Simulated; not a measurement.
# Pd3Tl3Nd3, PBE: a self-consistent calculation at fixed positions

Program: an electronic-structure code (development build), plane waves with its own PAW datasets. The cell matches entry 1523609 of the Crystallography Open Database, at 0.974 times its volume per atom.

## Input

Lengths are in Å, energies in eV and positions fractional. Keys for the starting density, mixing and convergence are left out.

```yaml
crystal:
  lattice:
    - [3.871617, 6.705836, 0.0]
    - [-3.871617, 6.705836, 0.0]
    - [0.0, 0.0, 3.868643]
  atoms:
    - { symbol: Pd, position: [0.0, 0.0, 0.5] }
    - { symbol: Tl, position: [0.245, 0.755, 0.0] }
    - { symbol: Tl, position: [0.755, 0.0, 0.0] }
    - { symbol: Tl, position: [0.0, 0.245, 0.0] }
    - { symbol: Nd, position: [0.585, 0.415, 0.5] }
    - { symbol: Nd, position: [0.415, 0.0, 0.5] }
    - { symbol: Nd, position: [0.0, 0.585, 0.5] }
    - { symbol: Pd, position: [0.3333, 0.3334, 0.0] }
    - { symbol: Pd, position: [0.6667, 0.6666, 0.0] }
kpoints:
  mp_grid: { grid: [3, 3, 5], shift: [0.0, 0.0, 0.5] }
magnetization:
  spin_polarized: false
scf:
  occupations: { method: fermi_dirac }
  lower_state_search: "off"
hamiltonian:
  pseudopotentials: { kind: paw }
  xc: pbe
basis:
  ecutwfc: 420
```

## Result

- Free energy: -77244.4462 eV per cell, -8582.7162 eV per atom (its zero depends on the PAW datasets)
- Energy extrapolated to zero smearing: -77243.5265 eV per cell
- Valence electrons: 135
- k-points at the start of the run: 12
- Spin: not polarised

Electrons near each atom are the smooth valence density's integral over a sphere (radii in Å: Pd 1.40, Tl 1.40, Nd 1.40). The spheres may overlap, only waves up to 11 Å⁻¹ are summed, and the values aren't ionic charges.

| Atom | Electrons |
|---|---|
| Pd 1 | 17.50 |
| Tl 2 | 11.48 |
| Tl 3 | 11.48 |
| Tl 4 | 11.48 |
| Nd 5 | 11.56 |
| Nd 6 | 11.56 |
| Nd 7 | 11.56 |
| Pd 8 | 17.34 |
| Pd 9 | 17.34 |

Long-wave Fourier components of the smooth valence density, as its integral over the cell times exp(-iG·r), in electrons:

| h k l | d, Å | Re | Im |
|---|---|---|---|
| 0 1 0 | 6.706 | 3.51 | 0.00 |
| 1 1 0 | 6.706 | 3.52 | 0.00 |
| 1 0 0 | 6.706 | 3.52 | 0.00 |
| 1 2 0 | 3.872 | 22.5 | 0.68 |
| 1 -1 0 | 3.872 | 22.5 | 0.68 |
| 2 1 0 | 3.872 | 22.5 | -0.68 |
| 0 0 1 | 3.869 | 14.2 | 0.00 |
| 0 2 0 | 3.353 | 6.90 | 0.00 |
| 2 2 0 | 3.353 | 6.87 | 0.00 |
| 2 0 0 | 3.353 | 6.87 | 0.00 |
| 0 1 1 | 3.351 | -11.8 | 0.00 |
| 0 1 -1 | 3.351 | -11.8 | 0.00 |
| 1 1 1 | 3.351 | -11.8 | 0.00 |
| 1 1 -1 | 3.351 | -11.8 | 0.00 |

This state isn't known to be the ground state.
